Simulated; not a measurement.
# Cu4Ga4O8, PBE +U: a self-consistent calculation at fixed positions

Program: an electronic-structure code (development build), plane waves with its own PAW datasets. The cell is a known structure type with other elements put in, at an estimated volume. It was generated, and needn't be a real material.

## Input

Lengths are in Å, energies in eV and positions fractional. Keys for the starting density, mixing and convergence are left out.

```yaml
crystal:
  lattice:
    - [5.39409628, 0.0, 0.0]
    - [0.0, 6.93203582, 0.0]
    - [0.0, 0.0, 5.30389941]
  atoms:
    - { symbol: Cu, position: [0.4498, 0.1246, 0.4947] }
    - { symbol: Cu, position: [0.5502, 0.8754, 0.9947] }
    - { symbol: Cu, position: [0.0502, 0.6246, 0.9947] }
    - { symbol: Cu, position: [0.9498, 0.3754, 0.4947] }
    - { symbol: Ga, position: [0.0615, 0.1242, 0.996] }
    - { symbol: Ga, position: [0.9385, 0.8758, 0.496] }
    - { symbol: Ga, position: [0.4385, 0.6242, 0.496] }
    - { symbol: Ga, position: [0.5615, 0.3758, 0.996] }
    - { symbol: O, position: [0.3782, 0.1733, 0.9261] }
    - { symbol: O, position: [0.6218, 0.8267, 0.4261] }
    - { symbol: O, position: [0.1218, 0.6733, 0.4261] }
    - { symbol: O, position: [0.8782, 0.3267, 0.9261] }
    - { symbol: O, position: [0.0423, 0.0833, 0.3317] }
    - { symbol: O, position: [0.9577, 0.9167, 0.8317] }
    - { symbol: O, position: [0.4577, 0.5833, 0.8317] }
    - { symbol: O, position: [0.5423, 0.4167, 0.3317] }
kpoints:
  mp_grid: { grid: [4, 3, 4], shift: [0.5, 0.5, 0.0] }
magnetization:
  spin_polarized: true
scf:
  occupations: { method: methfessel_paxton, width: 0.0109 }
hamiltonian:
  pseudopotentials: { kind: paw }
  xc: pbe
  hubbard:
    projectors: all-electron-ortho-atomic
    sites: [{ species: Cu, l: d, u_eff: 2.63 }]
basis:
  ecutwfc: 420
```

## Result

- Free energy: -46167.7660 eV per cell, -2885.4854 eV per atom (its zero depends on the PAW datasets)
- Energy extrapolated to zero smearing: -46167.7660 eV per cell
- Valence electrons: 176
- k-points at the start of the run: 12
- Spin: collinear, with every site's spin moment under 0.01 μB

Electrons near each atom are the smooth valence density's integral over a sphere (radii in Å: Cu 1.40, Ga 1.40, O 0.95). The spheres may overlap, only waves up to 11 Å⁻¹ are summed, and the values aren't ionic charges.

| Atom | Electrons |
|---|---|
| Cu 1 | 18.17 |
| Cu 2 | 18.17 |
| Cu 3 | 18.17 |
| Cu 4 | 18.17 |
| Ga 5 | 14.03 |
| Ga 6 | 14.03 |
| Ga 7 | 14.03 |
| Ga 8 | 14.03 |
| O 9 | 5.79 |
| O 10 | 5.79 |
| O 11 | 5.79 |
| O 12 | 5.79 |
| O 13 | 5.77 |
| O 14 | 5.77 |
| O 15 | 5.77 |
| O 16 | 5.77 |

Long-wave Fourier components of the smooth valence density, as the integral over the cell of the density times exp(-iG·r), in electrons:

| h k l | d, Å | Re | Im |
|---|---|---|---|
| 1 1 0 | 4.257 | -6.31 | 0.00 |
| 1 -1 0 | 4.257 | -6.31 | 0.00 |
| 0 1 1 | 4.212 | -1.63 | 5.55 |
| 0 1 -1 | 4.212 | 1.63 | 5.55 |
| 0 2 0 | 3.466 | -0.67 | 0.00 |
| 1 1 1 | 3.320 | -1.28 | -0.08 |
| 1 1 -1 | 3.320 | 1.28 | -0.08 |
| 1 -1 1 | 3.320 | -1.28 | -0.08 |
| 1 -1 -1 | 3.320 | 1.28 | -0.08 |
| 1 2 0 | 2.916 | -45.4 | 0.00 |
| 1 -2 0 | 2.916 | 45.4 | 0.00 |
| 2 0 0 | 2.697 | 84.3 | 0.00 |
| 0 0 2 | 2.652 | 89.9 | 32.8 |
| 1 2 1 | 2.555 | -13.4 | -66.9 |

This state isn't known to be the ground state.
